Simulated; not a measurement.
# NH3, r2SCAN: a self-consistent calculation at fixed positions

Program: an electronic-structure code (development build), plane waves with its own PAW datasets. The system is an isolated atom, molecule or cluster in a periodic box.

## Input

Lengths are in Å, energies in eV and positions fractional. Keys for the starting density, mixing and convergence are left out.

```yaml
crystal:
  lattice:
    - [9.838621, 0.0, 0.0]
    - [0.0, 10.02154, 0.0]
    - [0.0, 0.0, 10.179484]
  atoms:
    - { symbol: "N", position: [0.537875514, 0.477053858, 0.521754261] }
    - { symbol: H, position: [0.540608883, 0.565705996, 0.572444483] }
    - { symbol: H, position: [0.557631633, 0.487016939, 0.427555517] }
    - { symbol: H, position: [0.442368367, 0.434294004, 0.535865557] }
kpoints:
  mp_grid: { grid: [1, 1, 1], shift: [0.0, 0.0, 0.0] }
magnetization:
  spin_polarized: false
scf:
  occupations: { method: fixed }
  lower_state_search: "off"
hamiltonian:
  pseudopotentials: { kind: paw }
  xc: r2scan
basis:
  ecutwfc: 500
```

## Result

- Free energy: -433.5770 eV per cell, -108.3942 eV per atom (its zero depends on the PAW datasets)
- Valence electrons: 8
- k-points at the start of the run: 1
- Spin: not polarised

Electrons near each atom are the smooth valence density's integral over a sphere (radii in Å: N 1.02, H 0.66). The spheres may overlap, only waves up to 11 Å⁻¹ are summed, and the values aren't ionic charges.

| Atom | Electrons |
|---|---|
| N 1 | 5.45 |
| H 2 | 0.94 |
| H 3 | 1.02 |
| H 4 | 0.92 |

Long-wave Fourier components of the smooth valence density, as its integral over the cell times exp(-iG·r), in electrons:

| h k l | d, Å | Re | Im |
|---|---|---|---|
| 0 0 1 | 10.180 | -7.47 | 0.93 |
| 0 1 0 | 10.021 | -7.48 | -0.86 |
| 1 0 0 | 9.839 | -7.37 | 1.48 |
| 0 1 1 | 7.141 | 7.04 | -0.01 |
| 0 1 -1 | 7.141 | 6.94 | 1.67 |
| 1 0 1 | 7.074 | 6.77 | -2.22 |
| 1 0 -1 | 7.074 | 7.01 | -0.52 |
| 1 1 0 | 7.021 | 6.98 | -0.62 |
| 1 -1 0 | 7.021 | 6.82 | -2.18 |
| 1 1 1 | 5.779 | -6.47 | 1.31 |
| 1 1 -1 | 5.779 | -6.60 | -0.21 |
| 1 -1 1 | 5.779 | -6.23 | 2.84 |
| 1 -1 -1 | 5.779 | -6.53 | 1.25 |
| 0 0 2 | 5.090 | 6.10 | -1.61 |

This state isn't known to be the ground state.
